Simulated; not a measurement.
# InLi2Cl6Na, PBEsol: a self-consistent calculation at fixed positions

Program: an electronic-structure code (development build), plane waves with its own PAW datasets. The cell is a known structure type with other elements put in, at an estimated volume. It was generated, and needn't be a real material.

## Input

Lengths are in Å, energies in eV and positions fractional. Keys for the starting density, mixing and convergence are left out.

```yaml
crystal:
  lattice:
    - [0.0, 4.788116, 4.788116]
    - [4.788116, 0.0, 4.788116]
    - [4.788116, 4.788116, 0.0]
  atoms:
    - { symbol: In, position: [0.5, 0.5, 0.5] }
    - { symbol: Li, position: [0.25, 0.25, 0.25] }
    - { symbol: Li, position: [0.75, 0.75, 0.75] }
    - { symbol: Cl, position: [0.73859, 0.26141, 0.26141] }
    - { symbol: Cl, position: [0.26141, 0.73859, 0.26141] }
    - { symbol: Cl, position: [0.26141, 0.73859, 0.73859] }
    - { symbol: Cl, position: [0.73859, 0.26141, 0.73859] }
    - { symbol: Cl, position: [0.26141, 0.26141, 0.73859] }
    - { symbol: Cl, position: [0.73859, 0.73859, 0.26141] }
    - { symbol: Na, position: [0.0, 0.0, 0.0] }
kpoints:
  mp_grid: { grid: [3, 3, 3], shift: [0.0, 0.0, 0.0] }
magnetization:
  spin_polarized: false
scf:
  occupations: { method: fermi_dirac }
  lower_state_search: "off"
hamiltonian:
  pseudopotentials: { kind: paw }
  xc: pbesol
basis:
  ecutwfc: 420
```

## Result

- Free energy: -13783.0198 eV per cell, -1378.3020 eV per atom (its zero depends on the PAW datasets)
- Energy extrapolated to zero smearing: -13783.0198 eV per cell
- Valence electrons: 70
- k-points at the start of the run: 4
- Spin: not polarised

Electrons near each atom are the smooth valence density's integral over a sphere (radii in Å: In 1.40, Li 1.40, Cl 1.28, Na 1.40). The spheres may overlap, only waves up to 11 Å⁻¹ are summed, and the values aren't ionic charges.

| Atom | Electrons |
|---|---|
| In 1 | 12.22 |
| Li 2 | 2.09 |
| Li 3 | 2.09 |
| Cl 4 | 6.34 |
| Cl 5 | 6.34 |
| Cl 6 | 6.34 |
| Cl 7 | 6.34 |
| Cl 8 | 6.34 |
| Cl 9 | 6.34 |
| Na 10 | 8.63 |

Long-wave Fourier components of the smooth valence density, as its integral over the cell times exp(-iG·r), in electrons:

| h k l | d, Å | Re | Im |
|---|---|---|---|
| 0 0 1 | 5.529 | -5.15 | 0.00 |
| 0 1 0 | 5.529 | -5.15 | 0.00 |
| 1 0 0 | 5.529 | -5.15 | 0.00 |
| 1 1 1 | 5.529 | -5.15 | 0.00 |
| 0 1 1 | 4.788 | 24.5 | 0.00 |
| 1 0 1 | 4.788 | 24.5 | 0.00 |
| 1 1 0 | 4.788 | 24.5 | 0.00 |
| 0 1 -1 | 3.386 | 10.7 | 0.00 |
| 1 0 -1 | 3.386 | 10.7 | 0.00 |
| 1 1 2 | 3.386 | 10.7 | 0.00 |
| 1 -1 0 | 3.386 | 10.7 | 0.00 |
| 1 2 1 | 3.386 | 10.7 | 0.00 |
| 2 1 1 | 3.386 | 10.7 | 0.00 |
| 0 1 2 | 2.887 | -0.26 | 0.00 |

This state isn't known to be the ground state.
